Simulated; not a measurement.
# K4H4O4, PBE: a self-consistent calculation at fixed positions

Program: an electronic-structure code (development build), plane waves with its own PAW datasets. The cell is strained, with displaced atoms. It was generated, and needn't be a real material.

## Input

Lengths are in Å, energies in eV and positions fractional. Keys for the starting density, mixing and convergence are left out.

```yaml
crystal:
  lattice:
    - [5.947958, -0.019702, -0.007867]
    - [-0.013157, 3.956439, 0.00954]
    - [-2.716729, 0.026487, 7.178701]
  atoms:
    - { symbol: K, position: [0.766113, 0.254657, 0.055851] }
    - { symbol: K, position: [0.744936, 0.725955, 0.430597] }
    - { symbol: K, position: [0.236789, 0.746669, 0.925416] }
    - { symbol: K, position: [0.263296, 0.239968, 0.560146] }
    - { symbol: H, position: [0.310902, 0.131443, 0.238012] }
    - { symbol: H, position: [0.199586, 0.647134, 0.252403] }
    - { symbol: H, position: [0.672439, 0.83669, 0.753307] }
    - { symbol: H, position: [0.792333, 0.344974, 0.739641] }
    - { symbol: O, position: [0.433045, 0.290424, 0.217817] }
    - { symbol: O, position: [0.074701, 0.765897, 0.298175] }
    - { symbol: O, position: [0.563556, 0.765136, 0.803842] }
    - { symbol: O, position: [0.952548, 0.269495, 0.728651] }
kpoints:
  mp_grid: { grid: [3, 5, 3], shift: [0.0, 0.5, 0.5] }
magnetization:
  spin_polarized: false
scf:
  occupations: { method: fermi_dirac, width: 0.0314 }
  lower_state_search: "off"
hamiltonian:
  pseudopotentials: { kind: paw }
  xc: pbe
basis:
  ecutwfc: 420
```

## Result

- Free energy: -8489.7880 eV per cell, -707.4823 eV per atom (its zero depends on the PAW datasets)
- Energy extrapolated to zero smearing: -8489.7880 eV per cell
- Valence electrons: 64
- k-points at the start of the run: 23
- Spin: not polarised

Electrons near each atom are the smooth valence density's integral over a sphere (radii in Å: K 1.40, H 0.66, O 0.95). The spheres may overlap, only waves up to 11 Å⁻¹ are summed, and the values aren't ionic charges.

| Atom | Electrons |
|---|---|
| K 1 | 7.88 |
| K 2 | 7.88 |
| K 3 | 7.91 |
| K 4 | 7.88 |
| H 5 | 0.97 |
| H 6 | 0.90 |
| H 7 | 1.24 |
| H 8 | 0.93 |
| O 9 | 5.75 |
| O 10 | 5.73 |
| O 11 | 5.87 |
| O 12 | 5.73 |

Long-wave Fourier components of the smooth valence density, as its integral over the cell times exp(-iG·r), in electrons:

| h k l | d, Å | Re | Im |
|---|---|---|---|
| 0 0 1 | 7.175 | 0.60 | 0.42 |
| 1 0 0 | 5.560 | 0.39 | -1.07 |
| 1 0 -1 | 5.426 | -3.12 | 0.76 |
| 0 1 0 | 3.956 | -1.79 | 0.17 |
| 1 0 1 | 3.791 | -3.51 | 1.55 |
| 1 0 -2 | 3.665 | 0.33 | 0.98 |
| 0 0 2 | 3.587 | -4.18 | 4.04 |
| 0 1 1 | 3.472 | 0.27 | 0.80 |
| 0 1 -1 | 3.458 | -0.02 | -1.25 |
| 1 -1 0 | 3.230 | 0.08 | -0.66 |
| 1 1 0 | 3.217 | -0.06 | -1.28 |
| 1 -1 -1 | 3.209 | -0.68 | 5.56 |
| 1 1 -1 | 3.185 | 0.67 | 1.75 |
| 2 0 -1 | 2.972 | -0.37 | -0.97 |

This state isn't known to be the ground state.
